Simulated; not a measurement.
# Gd3As6, LDA: a self-consistent calculation at fixed positions

Program: an electronic-structure code (development build), plane waves with its own PAW datasets. The cell is a known structure type with other elements put in, then strained and with its atoms displaced. It was generated, and needn't be a real material.

## Input

Lengths are in Å, energies in eV and positions fractional. Keys for the starting density, mixing and convergence are left out.

```yaml
crystal:
  lattice:
    - [2.737795, 4.769307, 0.036622]
    - [-2.749586, 4.776114, 0.027615]
    - [0.013897, 0.057224, 8.503137]
  atoms:
    - { symbol: Gd, position: [0.51754, 0.474112, 0.439801] }
    - { symbol: Gd, position: [0.441959, 0.987708, 0.821243] }
    - { symbol: Gd, position: [0.951113, 0.531615, 0.130793] }
    - { symbol: As, position: [0.085777, 0.198983, 0.515125] }
    - { symbol: As, position: [0.767981, 0.436251, 0.793177] }
    - { symbol: As, position: [0.653686, 0.198509, 0.200107] }
    - { symbol: As, position: [0.755991, 0.856267, 0.504667] }
    - { symbol: As, position: [0.12652, 0.613478, 0.859783] }
    - { symbol: As, position: [0.370422, 0.789319, 0.150414] }
kpoints:
  mp_grid: { grid: [4, 4, 2], shift: [0.0, 0.0, 0.5] }
magnetization:
  spin_polarized: false
scf:
  occupations: { method: gaussian, width: 0.0141 }
  lower_state_search: "off"
hamiltonian:
  pseudopotentials: { kind: paw }
  xc: lda
basis:
  ecutwfc: 420
```

## Result

- Free energy: -56005.2624 eV per cell, -6222.8069 eV per atom (its zero depends on the PAW datasets)
- Energy extrapolated to zero smearing: -56005.2480 eV per cell
- Valence electrons: 144
- k-points at the start of the run: 16
- Spin: not polarised

Electrons near each atom are the smooth valence density's integral over a sphere (radii in Å: Gd 1.40, As 1.40). The spheres may overlap, only waves up to 11 Å⁻¹ are summed, and the values aren't ionic charges.

| Atom | Electrons |
|---|---|
| Gd 1 | 16.06 |
| Gd 2 | 15.89 |
| Gd 3 | 15.94 |
| As 4 | 13.84 |
| As 5 | 13.97 |
| As 6 | 14.05 |
| As 7 | 13.81 |
| As 8 | 14.02 |
| As 9 | 13.97 |

Long-wave Fourier components of the smooth valence density, as the integral over the cell of the density times exp(-iG·r), in electrons:

| h k l | d, Å | Re | Im |
|---|---|---|---|
| 0 0 1 | 8.502 | 0.29 | -1.97 |
| 1 1 0 | 4.772 | -7.80 | -11.0 |
| 0 1 0 | 4.762 | -15.9 | 3.17 |
| 1 0 0 | 4.752 | -8.06 | 11.7 |
| 0 0 2 | 4.251 | -1.93 | 2.87 |
| 1 1 1 | 4.186 | -0.33 | -14.6 |
| 1 0 1 | 4.165 | 9.00 | -4.30 |
| 0 1 1 | 4.162 | -10.1 | 16.4 |
| 0 1 -1 | 4.148 | -6.05 | 10.1 |
| 1 1 -1 | 4.138 | -16.1 | 17.4 |
| 1 0 -1 | 4.131 | -1.85 | -17.4 |
| 1 1 2 | 3.196 | -12.4 | 6.46 |
| 1 0 2 | 3.184 | 16.6 | -13.4 |
| 0 1 2 | 3.178 | 2.57 | -2.81 |

This state isn't known to be the ground state. Spin polarisation was switched off, and a magnetic state may lie much lower.
